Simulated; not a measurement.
# Ba10N5, a composed functional: a self-consistent calculation at fixed positions

Program: an electronic-structure code (development build), plane waves with its own PAW datasets. The cell is a slab in vacuum. It was generated, and needn't be a real material.

## Input

Lengths are in Å, energies in eV and positions fractional. Keys for the starting density, mixing and convergence are left out.

```yaml
crystal:
  lattice:
    - [7.894206, 0.0, 0.0]
    - [-0.022376, -4.025898, 0.0]
    - [0.0, 0.0, 27.217124]
  atoms:
    - { symbol: Ba, position: [0.895653, 0.64125, 0.086677] }
    - { symbol: Ba, position: [0.025095, 0.155094, 0.202427] }
    - { symbol: Ba, position: [0.130174, 0.660869, 0.33364] }
    - { symbol: Ba, position: [0.288514, 0.095713, 0.449359] }
    - { symbol: Ba, position: [0.397988, 0.663801, 0.57246] }
    - { symbol: Ba, position: [0.312527, 0.068715, 0.089518] }
    - { symbol: Ba, position: [0.427079, 0.654064, 0.206102] }
    - { symbol: Ba, position: [0.523941, 0.092457, 0.342226] }
    - { symbol: Ba, position: [0.699, 0.678919, 0.459893] }
    - { symbol: Ba, position: [0.811118, 0.145554, 0.584011] }
    - { symbol: "N", position: [0.058101, 0.101663, 0.025269] }
    - { symbol: "N", position: [0.139311, 0.608425, 0.145063] }
    - { symbol: "N", position: [0.270321, 0.108849, 0.27751] }
    - { symbol: "N", position: [0.438346, 0.615494, 0.392381] }
    - { symbol: "N", position: [0.536364, 0.171471, 0.515648] }
kpoints:
  mp_grid: { grid: [3, 5, 1], shift: [0.5, 0.5, 0.0] }
magnetization:
  spin_polarized: false
scf:
  occupations: { method: cold, width: 0.1025 }
  lower_state_search: "off"
hamiltonian:
  pseudopotentials: { kind: paw }
  xc: { exchange: { rpw86: 0.36, b88: 0.64 }, correlation: lyp }
basis:
  ecutwfc: 420
```

## Result

- Free energy: -61735.1598 eV per cell, -4115.6773 eV per atom (its zero depends on the PAW datasets)
- Energy extrapolated to zero smearing: -61735.1629 eV per cell
- Valence electrons: 125
- k-points at the start of the run: 8
- Spin: not polarised

Electrons near each atom are the smooth valence density's integral over a sphere (radii in Å: Ba 1.40, N 1.02). The spheres may overlap, only waves up to 11 Å⁻¹ are summed, and the values aren't ionic charges.

| Atom | Electrons |
|---|---|
| Ba 1 | 7.42 |
| Ba 2 | 7.44 |
| Ba 3 | 7.41 |
| Ba 4 | 7.44 |
| Ba 5 | 7.39 |
| Ba 6 | 7.41 |
| Ba 7 | 7.38 |
| Ba 8 | 7.51 |
| Ba 9 | 7.40 |
| Ba 10 | 7.37 |
| N 11 | 4.38 |
| N 12 | 4.72 |
| N 13 | 4.63 |
| N 14 | 4.74 |
| N 15 | 4.66 |

Long-wave Fourier components of the smooth valence density, as its integral over the cell times exp(-iG·r), in electrons:

| h k l | d, Å | Re | Im |
|---|---|---|---|
| 0 0 1 | 27.217 | -25.9 | -54.5 |
| 0 0 2 | 13.609 | 15.2 | -16.2 |
| 0 0 3 | 9.072 | -10.7 | -6.10 |
| 1 0 0 | 7.894 | -8.50 | -21.1 |
| 1 0 1 | 7.582 | 5.78 | -6.96 |
| 1 0 -1 | 7.582 | 49.5 | -5.51 |
| 1 0 2 | 6.828 | -3.48 | -3.07 |
| 1 0 -2 | 6.828 | -7.83 | 25.0 |
| 0 0 4 | 6.804 | -8.17 | -14.2 |
| 1 0 3 | 5.955 | 1.56 | -5.65 |
| 1 0 -3 | 5.955 | 7.03 | 0.08 |
| 0 0 5 | 5.443 | 3.56 | 3.06 |
| 1 0 4 | 5.154 | -0.80 | -0.25 |
| 1 0 -4 | 5.154 | -0.62 | 3.32 |

This state isn't known to be the ground state.
